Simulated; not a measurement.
# Co2B2Zn, a composed functional: a self-consistent calculation at fixed positions

Program: an electronic-structure code (development build), plane waves with its own PAW datasets. The cell is a known structure type with other elements put in, then strained and with its atoms displaced. It was generated, and needn't be a real material.

## Input

Lengths are in Å, energies in eV and positions fractional. Keys for the starting density, mixing and convergence are left out.

```yaml
crystal:
  lattice:
    - [-0.00718, 2.853713, 0.006081]
    - [2.852202, -0.00718, 0.002081]
    - [1.418079, 1.410316, -6.045101]
  atoms:
    - { symbol: Co, position: [0.364896, 0.366256, 0.265384] }
    - { symbol: Co, position: [0.604153, 0.627103, 0.752251] }
    - { symbol: B, position: [0.739275, 0.251488, 0.489266] }
    - { symbol: B, position: [0.23237, 0.737737, 0.529748] }
    - { symbol: Zn, position: [0.004587, 0.003544, 0.999632] }
kpoints:
  mp_grid: { grid: [4, 5, 2], shift: [0, 0, 0] }
magnetization:
  spin_polarized: false
scf:
  occupations: { method: cold, width: 0.0514 }
hamiltonian:
  pseudopotentials: { kind: paw }
  xc:
    exchange: hjs_pbesol
    correlation: pbesol
    exx: { coeff: 0.266, omega: 0.28 }
basis:
  ecutwfc: 420
```

## Result

The hybrid ran on the mesh above. Its free energy and density were then corrected to a 6×6×3 mesh, by adding the change that a PBEsol run showed between the two meshes.

- Free energy: -13801.0221 eV per cell, -2760.2044 eV per atom (its zero depends on the PAW datasets)
- Valence electrons: 52
- k-points at the start of the run: 22
- Spin: not polarised

Electrons near each atom are the smooth valence density's integral over a sphere (radii in Å: Co 1.39, B 1.15, Zn 1.40). The spheres may overlap, only waves up to 11 Å⁻¹ are summed, and the values aren't ionic charges.

| Atom | Electrons |
|---|---|
| Co 1 | 17.28 |
| Co 2 | 17.36 |
| B 3 | 3.11 |
| B 4 | 3.12 |
| Zn 5 | 11.52 |

Long-wave Fourier components of the smooth valence density, as its integral over the cell times exp(-iG·r), in electrons:

| h k l | d, Å | Re | Im |
|---|---|---|---|
| 0 0 1 | 6.049 | 4.65 | 0.39 |
| 0 0 2 | 3.025 | -14.1 | 2.54 |
| 1 0 0 | 2.780 | -9.49 | -1.95 |
| 0 1 0 | 2.777 | -8.55 | -0.53 |
| 0 1 1 | 2.775 | -9.11 | 0.43 |
| 1 0 1 | 2.775 | -7.40 | -0.88 |
| 1 0 -1 | 2.334 | 22.3 | 2.10 |
| 0 1 -1 | 2.330 | 23.9 | 1.10 |
| 0 1 2 | 2.327 | 23.5 | -1.60 |
| 1 0 2 | 2.325 | 23.8 | -0.40 |
| 1 -1 0 | 2.022 | 24.7 | 1.38 |
| 0 0 3 | 2.016 | 8.35 | -0.25 |
| 1 1 1 | 2.012 | 24.6 | 0.83 |
| 1 -1 -1 | 1.919 | 7.37 | 0.09 |

This state isn't known to be the ground state.
